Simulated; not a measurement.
# Zr2N2Br2, PBE: a self-consistent calculation at fixed positions

Program: an electronic-structure code (development build), plane waves with its own PAW datasets. The cell is strained, with displaced atoms. It was generated, and needn't be a real material.

## Input

Lengths are in Å, energies in eV and positions fractional. Keys for the starting density, mixing and convergence are left out.

```yaml
crystal:
  lattice:
    - [4.119927, 0.02816, 0.021436]
    - [0.0245, 3.630331, -0.012838]
    - [0.045314, -0.031192, 8.811716]
  atoms:
    - { symbol: Zr, position: [0.99755, 0.522173, 0.091035] }
    - { symbol: Zr, position: [0.490173, 0.036561, 0.894043] }
    - { symbol: "N", position: [0.024056, 0.988977, 0.946318] }
    - { symbol: "N", position: [0.524032, 0.494471, 0.037034] }
    - { symbol: Br, position: [0.001093, 0.024165, 0.345128] }
    - { symbol: Br, position: [0.492117, 0.470835, 0.650942] }
kpoints:
  mp_grid: { grid: [5, 5, 2], shift: [0.5, 0.5, 0.0] }
magnetization:
  spin_polarized: false
scf:
  occupations: { method: gaussian, width: 0.1832 }
  lower_state_search: "off"
hamiltonian:
  pseudopotentials: { kind: paw }
  xc: pbe
total_charge: 2
basis:
  ecutwfc: 420
```

## Result

- Free energy: -14721.7439 eV per cell, -2453.6240 eV per atom (its zero depends on the PAW datasets)
- Energy extrapolated to zero smearing: -14721.6600 eV per cell
- Valence electrons: 46
- k-points at the start of the run: 26
- Spin: not polarised

Electrons near each atom are the smooth valence density's integral over a sphere (radii in Å: Zr 1.40, N 1.02, Br 1.40). The spheres may overlap, only waves up to 11 Å⁻¹ are summed, and the values aren't ionic charges.

| Atom | Electrons |
|---|---|
| Zr 1 | 10.06 |
| Zr 2 | 10.17 |
| N 3 | 4.90 |
| N 4 | 4.90 |
| Br 5 | 5.69 |
| Br 6 | 5.75 |

Long-wave Fourier components of the smooth valence density, as its integral over the cell times exp(-iG·r), in electrons:

| h k l | d, Å | Re | Im |
|---|---|---|---|
| 0 0 1 | 8.811 | 19.4 | 1.22 |
| 0 0 2 | 4.406 | 9.37 | 1.19 |
| 1 0 0 | 4.120 | -0.01 | -0.61 |
| 1 0 1 | 3.747 | 1.17 | -12.5 |
| 1 0 -1 | 3.717 | -0.47 | 12.1 |
| 0 1 0 | 3.630 | -0.10 | -1.76 |
| 0 1 -1 | 3.365 | -1.88 | -3.79 |
| 0 1 1 | 3.348 | 0.91 | 4.39 |
| 1 0 2 | 3.025 | 1.45 | -2.21 |
| 1 0 -2 | 2.994 | -0.36 | 2.33 |
| 0 0 3 | 2.937 | 6.48 | 0.45 |
| 0 1 -2 | 2.812 | -3.07 | -17.4 |
| 0 1 2 | 2.792 | 0.16 | 18.1 |
| 1 1 0 | 2.742 | 0.52 | 1.07 |

This state isn't known to be the ground state.
